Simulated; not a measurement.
# Si4Sc4, PBE: a self-consistent calculation at fixed positions

Program: an electronic-structure code (development build), plane waves with its own PAW datasets. The cell is a known structure type with other elements put in, at an estimated volume. It was generated, and needn't be a real material.

## Input

Lengths are in Å, energies in eV and positions fractional. Keys for the starting density, mixing and convergence are left out.

```yaml
crystal:
  lattice:
    - [7.489165, 0.0, 0.0]
    - [0.0, 3.631768, 0.0]
    - [0.0, 0.0, 5.406586]
  atoms:
    - { symbol: Si, position: [0.028, 0.25, 0.611] }
    - { symbol: Si, position: [0.472, 0.75, 0.111] }
    - { symbol: Si, position: [0.528, 0.25, 0.889] }
    - { symbol: Si, position: [0.972, 0.75, 0.389] }
    - { symbol: Sc, position: [0.18, 0.25, 0.125] }
    - { symbol: Sc, position: [0.32, 0.75, 0.625] }
    - { symbol: Sc, position: [0.68, 0.25, 0.375] }
    - { symbol: Sc, position: [0.82, 0.75, 0.875] }
kpoints:
  mp_grid: { grid: [3, 5, 4], shift: [0.0, 0.0, 0.0] }
magnetization:
  spin_polarized: false
scf:
  occupations: { method: tetrahedron }
  lower_state_search: "off"
hamiltonian:
  pseudopotentials: { kind: paw }
  xc: pbe
basis:
  ecutwfc: 420
```

## Result

- Free energy: -11092.1434 eV per cell, -1386.5179 eV per atom (its zero depends on the PAW datasets)
- Valence electrons: 60
- k-points at the start of the run: 18
- Spin: not polarised

Electrons near each atom are the smooth valence density's integral over a sphere (radii in Å: Si 1.40, Sc 1.40). The spheres may overlap, only waves up to 11 Å⁻¹ are summed, and the values aren't ionic charges.

| Atom | Electrons |
|---|---|
| Si 1 | 3.79 |
| Si 2 | 3.79 |
| Si 3 | 3.79 |
| Si 4 | 3.79 |
| Sc 5 | 9.57 |
| Sc 6 | 9.57 |
| Sc 7 | 9.57 |
| Sc 8 | 9.57 |

Long-wave Fourier components of the smooth valence density, as the integral over the cell of the density times exp(-iG·r), in electrons:

| h k l | d, Å | Re | Im |
|---|---|---|---|
| 1 0 1 | 4.384 | 3.05 | 0.00 |
| 1 0 -1 | 4.384 | 3.05 | 0.00 |
| 2 0 0 | 3.745 | -12.3 | 0.00 |
| 2 0 1 | 3.078 | -13.1 | 0.00 |
| 2 0 -1 | 3.078 | 13.1 | 0.00 |
| 0 1 1 | 3.015 | -15.0 | 0.00 |
| 0 1 -1 | 3.015 | 15.0 | 0.00 |
| 1 1 1 | 2.797 | -14.6 | 0.00 |
| 1 1 -1 | 2.797 | -14.6 | 0.00 |
| 1 -1 1 | 2.797 | 14.6 | 0.00 |
| 1 -1 -1 | 2.797 | 14.6 | 0.00 |
| 0 0 2 | 2.703 | 0.48 | 0.00 |
| 2 1 0 | 2.607 | -17.9 | 0.00 |
| 2 -1 0 | 2.607 | 17.9 | 0.00 |

This state isn't known to be the ground state.
